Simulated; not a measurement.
# Tl2Ni2O6, r2SCAN: a self-consistent calculation at fixed positions

Program: an electronic-structure code (development build), plane waves with its own PAW datasets. The cell is a known structure type with other elements put in, then strained and with its atoms displaced. It was generated, and needn't be a real material.

## Input

Lengths are in Å, energies in eV and positions fractional. Keys for the starting density, mixing and convergence are left out.

```yaml
crystal:
  lattice:
    - [2.769319, 1.564272, 4.41851]
    - [-2.767284, 1.560063, 4.418757]
    - [-0.002628, -3.178204, 4.438061]
  atoms:
    - { symbol: Tl, position: [0.257895, 0.245692, 0.263971] }
    - { symbol: Tl, position: [0.746848, 0.763348, 0.755327] }
    - { symbol: Ni, position: [0.007505, 0.006109, 0.0325] }
    - { symbol: Ni, position: [0.46717, 0.528115, 0.491123] }
    - { symbol: O, position: [0.679899, 0.826187, 0.25642] }
    - { symbol: O, position: [0.25612, 0.724901, 0.781286] }
    - { symbol: O, position: [0.804397, 0.21089, 0.704119] }
    - { symbol: O, position: [0.268021, 0.165662, 0.778398] }
    - { symbol: O, position: [0.748692, 0.327854, 0.148278] }
    - { symbol: O, position: [0.184847, 0.752543, 0.321584] }
kpoints:
  mp_grid: { grid: [4, 4, 4], shift: [0.0, 0.0, 0.0] }
magnetization:
  spin_polarized: false
scf:
  occupations: { method: methfessel_paxton, width: 0.1424 }
  lower_state_search: "off"
hamiltonian:
  pseudopotentials: { kind: paw }
  xc: r2scan
basis:
  ecutwfc: 500
```

## Result

- Free energy: -38009.0790 eV per cell, -3800.9079 eV per atom (its zero depends on the PAW datasets)
- Energy extrapolated to zero smearing: -38009.0780 eV per cell
- Valence electrons: 98
- k-points at the start of the run: 36
- Spin: not polarised

Electrons near each atom are the smooth valence density's integral over a sphere (radii in Å: Tl 1.40, Ni 1.38, O 0.95). The spheres may overlap, only waves up to 11 Å⁻¹ are summed, and the values aren't ionic charges.

| Atom | Electrons |
|---|---|
| Tl 1 | 10.99 |
| Tl 2 | 11.01 |
| Ni 3 | 19.10 |
| Ni 4 | 18.11 |
| O 5 | 5.58 |
| O 6 | 5.56 |
| O 7 | 5.49 |
| O 8 | 5.70 |
| O 9 | 5.61 |
| O 10 | 5.70 |

Long-wave Fourier components of the smooth valence density, as its integral over the cell times exp(-iG·r), in electrons:

| h k l | d, Å | Re | Im |
|---|---|---|---|
| 1 0 0 | 4.495 | 0.41 | -4.23 |
| 0 1 0 | 4.490 | 4.41 | 2.95 |
| 0 0 1 | 4.476 | 0.29 | -2.75 |
| 1 1 1 | 4.425 | 1.08 | -5.55 |
| 0 1 1 | 3.889 | 19.9 | -4.85 |
| 1 0 1 | 3.885 | 19.9 | 4.29 |
| 1 1 0 | 3.843 | 22.0 | -2.22 |
| 1 -1 0 | 2.768 | 28.1 | 5.12 |
| 1 0 -1 | 2.746 | 28.5 | 4.84 |
| 0 1 -1 | 2.743 | 28.3 | -5.36 |
| 1 1 2 | 2.729 | 30.1 | -8.28 |
| 2 1 1 | 2.722 | 28.7 | -4.65 |
| 1 2 1 | 2.721 | 30.3 | -5.16 |
| 1 -1 -1 | 2.356 | 1.48 | -2.68 |

This state isn't known to be the ground state.
